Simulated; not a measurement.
# Au6In2, PBE with spin-orbit coupling: a self-consistent calculation at fixed positions

Program: an electronic-structure code (development build), plane waves with its own PAW datasets. The cell is strained, with displaced atoms. It was generated, and needn't be a real material.

## Input

Lengths are in Å, energies in eV and positions fractional. Keys for the starting density, mixing and convergence are left out.

```yaml
crystal:
  lattice:
    - [5.850733, 0.018696, 0.004624]
    - [0.015132, 4.720117, -0.004691]
    - [0.004076, -0.005108, 5.128942]
  atoms:
    - { symbol: Au, position: [0.042236, 0.556244, 0.679084] }
    - { symbol: Au, position: [0.509921, 0.090387, 0.374272] }
    - { symbol: In, position: [0.048171, 0.990235, 0.321951] }
    - { symbol: In, position: [0.543291, 0.52596, 0.669072] }
    - { symbol: Au, position: [0.209588, 0.027329, 0.911825] }
    - { symbol: Au, position: [0.728411, 0.019111, 0.849803] }
    - { symbol: Au, position: [0.724713, 0.440776, 0.10235] }
    - { symbol: Au, position: [0.2201, 0.47724, 0.185418] }
kpoints:
  mp_grid: { grid: [3, 4, 4], shift: [0.5, 0.0, 0.5] }
magnetization:
  noncollinear: true
  spin_orbit: true
scf:
  occupations: { method: fermi_dirac, width: 0.0651 }
hamiltonian:
  pseudopotentials: { kind: paw_fr }
  xc: pbe
basis:
  ecutwfc: 420
```

## Result

- Free energy: -90317.2191 eV per cell, -11289.6524 eV per atom (its zero depends on the PAW datasets)
- Energy extrapolated to zero smearing: -90317.2031 eV per cell
- Valence electrons: 140
- k-points at the start of the run: 24
- Spin: spinor wavefunctions, with every site's spin moment under 0.01 μB

Electrons near each atom are the smooth valence density's integral over a sphere (radii in Å: Au 1.40, In 1.40). The spheres may overlap, only waves up to 11 Å⁻¹ are summed, and the values aren't ionic charges.

| Atom | Electrons |
|---|---|
| Au 1 | 17.93 |
| Au 2 | 18.07 |
| In 3 | 11.84 |
| In 4 | 11.70 |
| Au 5 | 18.14 |
| Au 6 | 18.09 |
| Au 7 | 18.19 |
| Au 8 | 18.10 |

Long-wave Fourier components of the smooth valence density, as its integral over the cell times exp(-iG·r), in electrons:

| h k l | d, Å | Re | Im |
|---|---|---|---|
| 1 0 0 | 5.851 | 1.75 | -3.16 |
| 0 0 1 | 5.129 | 14.2 | -0.11 |
| 0 1 0 | 4.720 | -0.47 | -13.0 |
| 1 0 1 | 3.860 | -3.51 | 9.15 |
| 1 0 -1 | 3.854 | 14.8 | -2.71 |
| 1 1 0 | 3.685 | -2.18 | 11.3 |
| 1 -1 0 | 3.662 | -9.80 | -10.8 |
| 0 1 -1 | 3.477 | 13.6 | -8.03 |
| 0 1 1 | 3.470 | -10.3 | -2.50 |
| 1 1 -1 | 2.994 | 7.55 | -10.1 |
| 1 1 1 | 2.992 | 8.89 | -14.5 |
| 1 -1 1 | 2.984 | 1.23 | -1.89 |
| 1 -1 -1 | 2.977 | 10.1 | -0.02 |
| 2 0 0 | 2.925 | -8.91 | -31.7 |

This state isn't known to be the ground state.
